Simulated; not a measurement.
# I4Tl2Ag2, a composed functional: a self-consistent calculation at fixed positions

Program: an electronic-structure code (development build), plane waves with its own PAW datasets. The cell is a known structure type with other elements put in, at an estimated volume, with no exact symmetry. It was generated, and needn't be a real material.

## Input

Lengths are in Å, energies in eV and positions fractional. Keys for the starting density, mixing and convergence are left out.

```yaml
crystal:
  lattice:
    - [-4.31483745, 4.31734978, 3.97081929]
    - [4.33806385, -4.3221287, 4.00131155]
    - [4.3392144, 4.34650565, -3.97602167]
  atoms:
    - { symbol: I, position: [0.703236, 0.192312, 0.876432] }
    - { symbol: I, position: [0.199277, 0.316743, 0.492656] }
    - { symbol: I, position: [0.334972, 0.821551, 0.141397] }
    - { symbol: I, position: [0.840502, 0.645515, 0.503077] }
    - { symbol: Tl, position: [0.258212, 0.276502, 0.02169] }
    - { symbol: Tl, position: [0.786192, 0.760274, 0.008692] }
    - { symbol: Ag, position: [0.264955, 0.73947, 0.497587] }
    - { symbol: Ag, position: [0.743711, 0.228305, 0.505997] }
kpoints:
  mp_grid: { grid: [3, 3, 3], shift: [0.0, 0.0, 0.5] }
magnetization:
  spin_polarized: false
scf:
  occupations: { method: cold, width: 0.0234 }
  lower_state_search: "off"
hamiltonian:
  pseudopotentials: { kind: paw }
  xc: { exchange: { b88: 0.88, pbe: 0.12 }, correlation: pbe }
basis:
  ecutwfc: 420
```

## Result

- Free energy: -68309.1539 eV per cell, -8538.6442 eV per atom (its zero depends on the PAW datasets)
- Energy extrapolated to zero smearing: -68309.1539 eV per cell
- Valence electrons: 132
- k-points at the start of the run: 14
- Spin: not polarised

Electrons near each atom are the smooth valence density's integral over a sphere (radii in Å: I 1.40, Tl 1.40, Ag 1.40). The spheres may overlap, only waves up to 11 Å⁻¹ are summed, and the values aren't ionic charges.

| Atom | Electrons |
|---|---|
| I 1 | 15.07 |
| I 2 | 15.07 |
| I 3 | 15.08 |
| I 4 | 15.09 |
| Tl 5 | 11.11 |
| Tl 6 | 11.10 |
| Ag 7 | 17.88 |
| Ag 8 | 17.91 |

Long-wave Fourier components of the smooth valence density, as its integral over the cell times exp(-iG·r), in electrons:

| h k l | d, Å | Re | Im |
|---|---|---|---|
| 0 0 1 | 6.148 | -22.3 | -3.18 |
| 1 -1 0 | 6.114 | -25.9 | 2.14 |
| 0 1 0 | 5.888 | -3.26 | -2.07 |
| 0 1 -1 | 5.870 | 1.35 | 1.27 |
| 1 0 0 | 5.863 | 0.39 | -0.35 |
| 1 0 -1 | 5.854 | 6.15 | 0.69 |
| 1 -1 -1 | 4.338 | 16.4 | 1.92 |
| 1 -1 1 | 4.332 | 18.2 | -1.05 |
| 1 1 -1 | 3.986 | 2.72 | -2.90 |
| 0 1 1 | 3.501 | 30.7 | -0.40 |
| 1 0 1 | 3.494 | -29.8 | 4.72 |
| 0 1 -2 | 3.490 | -31.6 | -2.33 |
| 1 -2 0 | 3.490 | -33.1 | 8.11 |
| 1 0 -2 | 3.488 | 29.2 | -1.30 |

This state isn't known to be the ground state.
